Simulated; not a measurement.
# BaTiO3, HSE06: a self-consistent calculation at fixed positions

Program: an electronic-structure code (development build), plane waves with its own PAW datasets. The cell is strained, with displaced atoms. It was generated, and needn't be a real material.

## Input

Lengths are in Å, energies in eV and positions fractional. Keys for the starting density, mixing and convergence are left out.

```yaml
crystal:
  lattice:
    - [4.079017, -0.023957, 0.009936]
    - [-0.013638, 4.063245, 0.017057]
    - [0.020194, 0.02723, 4.018558]
  atoms:
    - { symbol: Ba, position: [0.010357, 0.024878, 0.00764], spin: 0.0 }
    - { symbol: Ti, position: [0.488249, 0.454874, 0.486274], spin: 1.0 }
    - { symbol: O, position: [0.510727, 0.479123, 0.990001], spin: 0.0 }
    - { symbol: O, position: [0.030923, 0.513857, 0.529806], spin: 0.0 }
    - { symbol: O, position: [0.528984, 0.01006, 0.553165], spin: 0.0 }
kpoints:
  mp_grid: { grid: [3, 3, 3], shift: [0, 0, 0] }
magnetization:
  spin_polarized: true
scf:
  occupations: { method: fermi_dirac }
hamiltonian:
  pseudopotentials: { kind: paw }
  xc: hse06
basis:
  ecutwfc: 420
```

## Result

The hybrid ran on the mesh above. Its free energy and density were then corrected to a 5×5×5 mesh, by adding the change that a PBE run showed between the two meshes.

- Free energy: -10163.0190 eV per cell, -2032.6038 eV per atom (its zero depends on the PAW datasets)
- Valence electrons: 40
- k-points at the start of the run: 14
- Spin: collinear, with every site's spin moment under 0.01 μB

Electrons near each atom are the smooth valence density's integral over a sphere (radii in Å: Ba 1.40, Ti 1.40, O 0.95). The spheres may overlap, only waves up to 11 Å⁻¹ are summed, and the values aren't ionic charges.

| Atom | Electrons |
|---|---|
| Ba 1 | 7.42 |
| Ti 2 | 11.69 |
| O 3 | 5.73 |
| O 4 | 5.72 |
| O 5 | 5.74 |

Long-wave Fourier components of the smooth valence density, as its integral over the cell times exp(-iG·r), in electrons:

| h k l | d, Å | Re | Im |
|---|---|---|---|
| 1 0 0 | 4.079 | -8.50 | -0.73 |
| 0 1 0 | 4.063 | -8.19 | -3.84 |
| 0 0 1 | 4.018 | -8.08 | 2.03 |
| 1 -1 0 | 2.892 | 5.43 | -1.02 |
| 1 0 1 | 2.873 | 5.21 | 0.26 |
| 0 1 1 | 2.873 | 5.30 | 1.54 |
| 1 1 0 | 2.865 | 5.36 | 4.36 |
| 1 0 -1 | 2.852 | 5.48 | 1.16 |
| 0 1 -1 | 2.841 | 5.46 | 0.00 |
| 1 -1 -1 | 2.350 | 7.35 | 2.06 |
| 1 1 1 | 2.347 | 6.76 | -6.26 |
| 1 -1 1 | 2.345 | 6.80 | -2.42 |
| 1 1 -1 | 2.319 | 7.30 | -1.88 |
| 2 0 0 | 2.039 | 14.7 | -2.17 |

This state isn't known to be the ground state. A hybrid can settle in a wrong state on a partly filled d or f shell, so these values are doubtful.
